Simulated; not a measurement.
# Ru12As24, PBE: a self-consistent calculation at fixed positions

Program: an electronic-structure code (development build), plane waves with its own PAW datasets. The cell is a slab in vacuum. It was generated, and needn't be a real material.

## Input

Lengths are in Å, energies in eV and positions fractional. Keys for the starting density, mixing and convergence are left out.

```yaml
crystal:
  lattice:
    - [2.949, 0.0, 0.0]
    - [-0.163048, 6.237544, 0.0]
    - [0.0, 0.0, 45.930131]
  atoms:
    - { symbol: Ru, position: [0.97555, 0.034211, 0.028614] }
    - { symbol: Ru, position: [0.024673, 0.992594, 0.150379] }
    - { symbol: Ru, position: [0.007486, 0.030803, 0.274044] }
    - { symbol: Ru, position: [0.009776, 0.998301, 0.39609] }
    - { symbol: Ru, position: [0.98562, 0.004369, 0.510178] }
    - { symbol: Ru, position: [0.965385, 0.008828, 0.632615] }
    - { symbol: Ru, position: [0.492818, 0.488449, 0.090164] }
    - { symbol: Ru, position: [0.485244, 0.519609, 0.210786] }
    - { symbol: Ru, position: [0.501792, 0.520351, 0.326569] }
    - { symbol: Ru, position: [0.511891, 0.513677, 0.451243] }
    - { symbol: Ru, position: [0.417714, 0.534261, 0.572528] }
    - { symbol: Ru, position: [0.4821, 0.525908, 0.692155] }
    - { symbol: As, position: [0.921849, 0.384186, 0.05007] }
    - { symbol: As, position: [0.040229, 0.368636, 0.168554] }
    - { symbol: As, position: [0.034046, 0.358756, 0.293061] }
    - { symbol: As, position: [0.99164, 0.334071, 0.409574] }
    - { symbol: As, position: [0.971158, 0.399606, 0.528921] }
    - { symbol: As, position: [0.898766, 0.352744, 0.645133] }
    - { symbol: As, position: [0.948972, 0.616361, 0.005615] }
    - { symbol: As, position: [0.981243, 0.64136, 0.129234] }
    - { symbol: As, position: [0.029119, 0.695454, 0.24901] }
    - { symbol: As, position: [0.954926, 0.628708, 0.368744] }
    - { symbol: As, position: [0.937253, 0.654248, 0.495512] }
    - { symbol: As, position: [0.929366, 0.638948, 0.605344] }
    - { symbol: As, position: [0.485133, 0.129859, 0.107048] }
    - { symbol: As, position: [0.525971, 0.137818, 0.232751] }
    - { symbol: As, position: [0.429096, 0.178388, 0.353184] }
    - { symbol: As, position: [0.399441, 0.139579, 0.470225] }
    - { symbol: As, position: [0.487807, 0.14348, 0.590889] }
    - { symbol: As, position: [0.513186, 0.16048, 0.709319] }
    - { symbol: As, position: [0.503778, 0.85926, 0.065984] }
    - { symbol: As, position: [0.436273, 0.862731, 0.190176] }
    - { symbol: As, position: [0.441183, 0.859939, 0.305597] }
    - { symbol: As, position: [0.518669, 0.854696, 0.432797] }
    - { symbol: As, position: [0.504944, 0.873137, 0.551716] }
    - { symbol: As, position: [0.479564, 0.855171, 0.670804] }
kpoints:
  mp_grid: { grid: [6, 3, 1], shift: [0.5, 0.5, 0.0] }
magnetization:
  spin_polarized: false
scf:
  occupations: { method: gaussian, width: 0.0243 }
  lower_state_search: "off"
hamiltonian:
  pseudopotentials: { kind: paw }
  xc: pbe
basis:
  ecutwfc: 420
```

## Result

- Free energy: -187091.7390 eV per cell, -5196.9928 eV per atom (its zero depends on the PAW datasets)
- Energy extrapolated to zero smearing: -187091.7372 eV per cell
- Valence electrons: 552
- k-points at the start of the run: 9
- Spin: not polarised

Electrons near each atom are the smooth valence density's integral over a sphere (radii in Å: Ru 1.40, As 1.40). The spheres may overlap, only waves up to 11 Å⁻¹ are summed, and the values aren't ionic charges.

| Atom | Electrons |
|---|---|
| Ru 1 | 15.06 |
| Ru 2 | 15.39 |
| Ru 3 | 15.88 |
| Ru 4 | 15.54 |
| Ru 5 | 15.47 |
| Ru 6 | 15.49 |
| Ru 7 | 15.49 |
| Ru 8 | 15.32 |
| Ru 9 | 15.65 |
| Ru 10 | 15.29 |
| Ru 11 | 15.80 |
| Ru 12 | 15.09 |
| As 13 | 14.35 |
| As 14 | 14.14 |
| As 15 | 14.57 |
| As 16 | 14.35 |
| As 17 | 14.28 |
| As 18 | 14.19 |
| As 19 | 13.77 |
| As 20 | 14.28 |
| As 21 | 14.19 |
| As 22 | 14.10 |
| As 23 | 14.48 |
| As 24 | 14.70 |
| As 25 | 14.19 |
| As 26 | 14.16 |
| As 27 | 14.01 |
| As 28 | 14.26 |
| As 29 | 14.16 |
| As 30 | 13.88 |
| As 31 | 14.12 |
| As 32 | 14.32 |
| As 33 | 14.50 |
| As 34 | 14.50 |
| As 35 | 14.33 |
| As 36 | 14.35 |

Long-wave Fourier components of the smooth valence density, as its integral over the cell times exp(-iG·r), in electrons:

| h k l | d, Å | Re | Im |
|---|---|---|---|
| 0 0 1 | 45.930 | -120 | -142 |
| 0 0 2 | 22.965 | 25.3 | -117 |
| 0 0 3 | 15.310 | 34.8 | -14.7 |
| 0 0 4 | 11.482 | -15.1 | -11.4 |
| 0 0 5 | 9.186 | -14.8 | -43.4 |
| 0 0 6 | 7.655 | 13.7 | -21.1 |
| 0 0 7 | 6.561 | 13.9 | -2.69 |
| 0 1 0 | 6.237 | -2.17 | 4.05 |
| 0 1 1 | 6.181 | 2.13 | 2.23 |
| 0 1 -1 | 6.181 | -9.43 | 3.66 |
| 0 1 2 | 6.019 | -2.09 | 10.9 |
| 0 1 -2 | 6.019 | -10.3 | 10.8 |
| 0 1 3 | 5.777 | -19.9 | -7.42 |
| 0 1 -3 | 5.777 | 10.5 | -9.22 |

This state isn't known to be the ground state.
